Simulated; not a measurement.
# Sb2Si2O7, a composed functional: a self-consistent calculation at fixed positions

Program: an electronic-structure code (development build), plane waves with its own PAW datasets. The cell is a known structure type with other elements put in, at an estimated volume. It was generated, and needn't be a real material.

## Input

Lengths are in Å, energies in eV and positions fractional. Keys for the starting density, mixing and convergence are left out.

```yaml
crystal:
  lattice:
    - [3.354952, 4.356476, 0.0]
    - [3.354952, -4.356476, 0.0]
    - [1.067387, 0.0, -4.645561]
  atoms:
    - { symbol: Sb, position: [0.30771, 0.69229, 0.0] }
    - { symbol: Sb, position: [0.69229, 0.30771, 0.0] }
    - { symbol: Si, position: [0.2203, 0.2203, 0.5899] }
    - { symbol: Si, position: [0.7797, 0.7797, 0.4101] }
    - { symbol: O, position: [0.0, 0.0, 0.5] }
    - { symbol: O, position: [0.3902, 0.3902, 0.2823] }
    - { symbol: O, position: [0.6098, 0.6098, 0.7177] }
    - { symbol: O, position: [0.3912, 0.0784, 0.7817] }
    - { symbol: O, position: [0.9216, 0.6088, 0.2183] }
    - { symbol: O, position: [0.6088, 0.9216, 0.2183] }
    - { symbol: O, position: [0.0784, 0.3912, 0.7817] }
kpoints:
  mp_grid: { grid: [4, 4, 4], shift: [0.5, 0.5, 0.5] }
magnetization:
  spin_polarized: false
scf:
  occupations: { method: fermi_dirac }
  lower_state_search: "off"
hamiltonian:
  pseudopotentials: { kind: paw }
  xc: { exchange: b88, correlation: lda }
basis:
  ecutwfc: 420
```

## Result

- Free energy: -18470.4360 eV per cell, -1679.1305 eV per atom (its zero depends on the PAW datasets)
- Energy extrapolated to zero smearing: -18470.4359 eV per cell
- Valence electrons: 80
- k-points at the start of the run: 20
- Spin: not polarised

Electrons near each atom are the smooth valence density's integral over a sphere (radii in Å: Sb 1.40, Si 1.40, O 0.95). The spheres may overlap, only waves up to 11 Å⁻¹ are summed, and the values aren't ionic charges.

| Atom | Electrons |
|---|---|
| Sb 1 | 13.15 |
| Sb 2 | 13.15 |
| Si 3 | 6.89 |
| Si 4 | 6.89 |
| O 5 | 6.01 |
| O 6 | 5.92 |
| O 7 | 5.92 |
| O 8 | 5.89 |
| O 9 | 5.89 |
| O 10 | 5.89 |
| O 11 | 5.89 |

Long-wave Fourier components of the smooth valence density, as its integral over the cell times exp(-iG·r), in electrons:

| h k l | d, Å | Re | Im |
|---|---|---|---|
| 0 1 0 | 5.230 | -9.46 | 0.00 |
| 1 0 0 | 5.230 | -9.46 | 0.00 |
| 0 0 1 | 4.646 | 16.0 | 0.00 |
| 1 -1 0 | 4.356 | -5.00 | 0.00 |
| 0 1 1 | 3.831 | -4.76 | 0.00 |
| 1 0 1 | 3.831 | -4.76 | 0.00 |
| 1 1 0 | 3.270 | 4.36 | 0.00 |
| 0 1 -1 | 3.200 | -15.4 | 0.00 |
| 1 0 -1 | 3.200 | -15.4 | 0.00 |
| 1 -1 1 | 3.178 | -23.6 | 0.00 |
| 1 -1 -1 | 3.178 | -23.6 | 0.00 |
| 1 1 1 | 3.010 | 23.2 | 0.00 |
| 1 -2 0 | 2.654 | 10.5 | 0.00 |
| 2 -1 0 | 2.654 | 10.5 | 0.00 |

This state isn't known to be the ground state.
